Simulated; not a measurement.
# H7Ru2Mg4, PBE: a self-consistent calculation at fixed positions

Program: an electronic-structure code (development build), plane waves with its own PAW datasets. The cell is a crystal's, with a point defect. It was generated, and needn't be a real material.

## Input

Lengths are in Å, energies in eV and positions fractional. Keys for the starting density, mixing and convergence are left out.

```yaml
crystal:
  lattice:
    - [3.490562, 4.337143, 0.024438]
    - [3.495033, -4.340867, 0.079259]
    - [-0.071403, 0.031438, -4.667227]
  atoms:
    - { symbol: H, position: [0.267709, 0.720919, 0.53249] }
    - { symbol: H, position: [0.737016, 0.283433, 0.036626] }
    - { symbol: H, position: [0.697562, 0.262452, 0.475421] }
    - { symbol: H, position: [0.281815, 0.719903, 0.992813] }
    - { symbol: Ru, position: [0.127782, 0.883306, 0.752529] }
    - { symbol: Ru, position: [0.874503, 0.135485, 0.26516] }
    - { symbol: H, position: [0.128712, 0.328894, 0.253778] }
    - { symbol: H, position: [0.670112, 0.890805, 0.244815] }
    - { symbol: H, position: [0.357821, 0.114382, 0.76638] }
    - { symbol: Mg, position: [0.628804, 0.936318, 0.762811] }
    - { symbol: Mg, position: [0.365246, 0.055106, 0.277986] }
    - { symbol: Mg, position: [0.933104, 0.640838, 0.257937] }
    - { symbol: Mg, position: [0.094743, 0.354194, 0.749795] }
kpoints:
  mp_grid: { grid: [4, 4, 4], shift: [0.0, 0.5, 0.0] }
magnetization:
  spin_polarized: false
scf:
  occupations: { method: fermi_dirac }
  lower_state_search: "off"
hamiltonian:
  pseudopotentials: { kind: paw }
  xc: pbe
basis:
  ecutwfc: 420
```

## Result

- Free energy: -19566.3203 eV per cell, -1505.1016 eV per atom (its zero depends on the PAW datasets)
- Energy extrapolated to zero smearing: -19566.2586 eV per cell
- Valence electrons: 79
- k-points at the start of the run: 32
- Spin: not polarised

Electrons near each atom are the smooth valence density's integral over a sphere (radii in Å: H 0.66, Ru 1.40, Mg 1.40). The spheres may overlap, only waves up to 11 Å⁻¹ are summed, and the values aren't ionic charges.

| Atom | Electrons |
|---|---|
| H 1 | 0.71 |
| H 2 | 0.70 |
| H 3 | 0.70 |
| H 4 | 0.66 |
| Ru 5 | 15.49 |
| Ru 6 | 15.78 |
| H 7 | 0.75 |
| H 8 | 0.76 |
| H 9 | 0.75 |
| Mg 10 | 9.08 |
| Mg 11 | 9.12 |
| Mg 12 | 9.04 |
| Mg 13 | 9.04 |

Long-wave Fourier components of the smooth valence density, as its integral over the cell times exp(-iG·r), in electrons:

| h k l | d, Å | Re | Im |
|---|---|---|---|
| 0 1 0 | 5.442 | 25.1 | -1.67 |
| 1 0 0 | 5.438 | 21.7 | -2.24 |
| 0 0 1 | 4.665 | -2.17 | -0.77 |
| 1 -1 0 | 4.339 | -11.8 | 1.02 |
| 0 1 -1 | 3.599 | 8.54 | -0.12 |
| 1 0 -1 | 3.568 | -13.8 | 2.04 |
| 1 0 1 | 3.514 | 12.6 | -1.17 |
| 1 1 0 | 3.492 | -4.82 | -1.06 |
| 0 1 1 | 3.488 | -10.3 | 2.76 |
| 1 -1 1 | 3.198 | -4.96 | 3.44 |
| 1 -1 -1 | 3.157 | 5.91 | -1.33 |
| 1 1 -1 | 2.837 | 0.48 | 0.63 |
| 1 1 1 | 2.756 | -0.26 | 0.24 |
| 0 2 0 | 2.721 | 4.12 | 0.91 |

This state isn't known to be the ground state.
